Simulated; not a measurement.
# CoBr2, r2SCAN: a self-consistent calculation at fixed positions

Program: an electronic-structure code (development build), plane waves with its own PAW datasets. The cell matches entry 9016149 of the Crystallography Open Database, at 0.993 times its volume per atom.

## Input

Lengths are in Å, energies in eV and positions fractional. Keys for the starting density, mixing and convergence are left out.

```yaml
crystal:
  lattice:
    - [1.859385, 3.220546, 0.0]
    - [-1.859385, 3.220546, 0.0]
    - [0.0, 0.0, 6.153726]
  atoms:
    - { symbol: Co, position: [0.0, 0.0, 0.0] }
    - { symbol: Br, position: [0.33333, 0.33334, 0.25] }
    - { symbol: Br, position: [0.66667, 0.66666, 0.75] }
kpoints:
  mp_grid: { grid: [6, 6, 3], shift: [0.0, 0.0, 0.0] }
magnetization:
  spin_polarized: false
scf:
  occupations: { method: gaussian, width: 0.0134 }
  lower_state_search: "off"
hamiltonian:
  pseudopotentials: { kind: paw }
  xc: r2scan
basis:
  ecutwfc: 500
```

## Result

- Free energy: -10717.5445 eV per cell, -3572.5148 eV per atom (its zero depends on the PAW datasets)
- Energy extrapolated to zero smearing: -10717.5439 eV per cell
- Valence electrons: 31
- k-points at the start of the run: 17
- Spin: not polarised

Electrons near each atom are the smooth valence density's integral over a sphere (radii in Å: Co 1.39, Br 1.40). The spheres may overlap, only waves up to 11 Å⁻¹ are summed, and the values aren't ionic charges.

| Atom | Electrons |
|---|---|
| Co 1 | 16.11 |
| Br 2 | 6.04 |
| Br 3 | 6.04 |

Long-wave Fourier components of the smooth valence density, as its integral over the cell times exp(-iG·r), in electrons:

| h k l | d, Å | Re | Im |
|---|---|---|---|
| 0 0 1 | 6.154 | 15.6 | 0.00 |
| 0 1 0 | 3.220 | 9.75 | 0.00 |
| 1 1 0 | 3.220 | 9.75 | 0.00 |
| 1 0 0 | 3.220 | 9.75 | 0.00 |
| 0 0 2 | 3.077 | 6.76 | 0.00 |
| 0 1 1 | 2.853 | 7.74 | 0.00 |
| 0 1 -1 | 2.853 | 16.6 | 0.00 |
| 1 0 1 | 2.853 | 7.74 | 0.00 |
| 1 0 -1 | 2.853 | 16.6 | 0.00 |
| 1 1 1 | 2.853 | 16.6 | 0.00 |
| 1 1 -1 | 2.853 | 7.74 | 0.00 |
| 0 1 2 | 2.225 | 11.7 | 0.00 |
| 0 1 -2 | 2.225 | 11.7 | 0.00 |
| 1 1 2 | 2.225 | 11.7 | 0.00 |

This state isn't known to be the ground state.
